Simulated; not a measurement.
# Rh4Ge4, PBE: a self-consistent calculation at fixed positions

Program: an electronic-structure code (development build), plane waves with its own PAW datasets. The cell is a crystal's, with a point defect. It was generated, and needn't be a real material.

## Input

Lengths are in Å, energies in eV and positions fractional. Keys for the starting density, mixing and convergence are left out.

```yaml
crystal:
  lattice:
    - [6.537516, -0.013121, 0.008052]
    - [-0.011541, 5.800633, -0.268019]
    - [0.004038, -0.152818, 3.206446]
  atoms:
    - { symbol: Rh, position: [0.189051, 0.011508, 0.260775] }
    - { symbol: Ge, position: [0.804364, 0.992575, 0.744539] }
    - { symbol: Rh, position: [0.701658, 0.493914, 0.717142] }
    - { symbol: Rh, position: [0.292365, 0.506222, 0.225136] }
    - { symbol: Ge, position: [0.574757, 0.198857, 0.256102] }
    - { symbol: Ge, position: [0.436117, 0.805772, 0.742905] }
    - { symbol: Rh, position: [0.065855, 0.322227, 0.754164] }
    - { symbol: Ge, position: [0.94145, 0.697377, 0.253877] }
kpoints:
  mp_grid: { grid: [3, 3, 6], shift: [0.5, 0.0, 0.5] }
magnetization:
  spin_polarized: false
scf:
  occupations: { method: fermi_dirac }
  lower_state_search: "off"
hamiltonian:
  pseudopotentials: { kind: paw }
  xc: pbe
basis:
  ecutwfc: 420
```

## Result

- Free energy: -42790.6431 eV per cell, -5348.8304 eV per atom (its zero depends on the PAW datasets)
- Energy extrapolated to zero smearing: -42790.5389 eV per cell
- Valence electrons: 124
- k-points at the start of the run: 27
- Spin: not polarised

Electrons near each atom are the smooth valence density's integral over a sphere (radii in Å: Rh 1.40, Ge 1.40). The spheres may overlap, only waves up to 11 Å⁻¹ are summed, and the values aren't ionic charges.

| Atom | Electrons |
|---|---|
| Rh 1 | 16.45 |
| Ge 2 | 13.30 |
| Rh 3 | 16.52 |
| Rh 4 | 16.57 |
| Ge 5 | 13.29 |
| Ge 6 | 13.20 |
| Rh 7 | 16.61 |
| Ge 8 | 13.37 |

Long-wave Fourier components of the smooth valence density, as its integral over the cell times exp(-iG·r), in electrons:

| h k l | d, Å | Re | Im |
|---|---|---|---|
| 1 0 0 | 6.537 | 4.21 | -3.18 |
| 0 1 0 | 5.781 | -4.89 | -2.24 |
| 1 -1 0 | 4.339 | 0.78 | 0.91 |
| 1 1 0 | 4.323 | 0.71 | -1.83 |
| 2 0 0 | 3.269 | -7.22 | -4.85 |
| 0 0 1 | 3.196 | -2.47 | -0.06 |
| 0 1 -1 | 2.915 | -0.88 | 1.73 |
| 0 2 0 | 2.891 | 11.8 | 2.18 |
| 1 0 1 | 2.874 | -21.8 | -4.07 |
| 1 0 -1 | 2.869 | 22.9 | -2.78 |
| 2 -1 0 | 2.850 | 28.6 | -0.69 |
| 2 1 0 | 2.841 | -26.0 | 2.03 |
| 0 1 1 | 2.692 | -0.85 | -1.95 |
| 1 -1 1 | 2.666 | -30.1 | 3.20 |

This state isn't known to be the ground state.
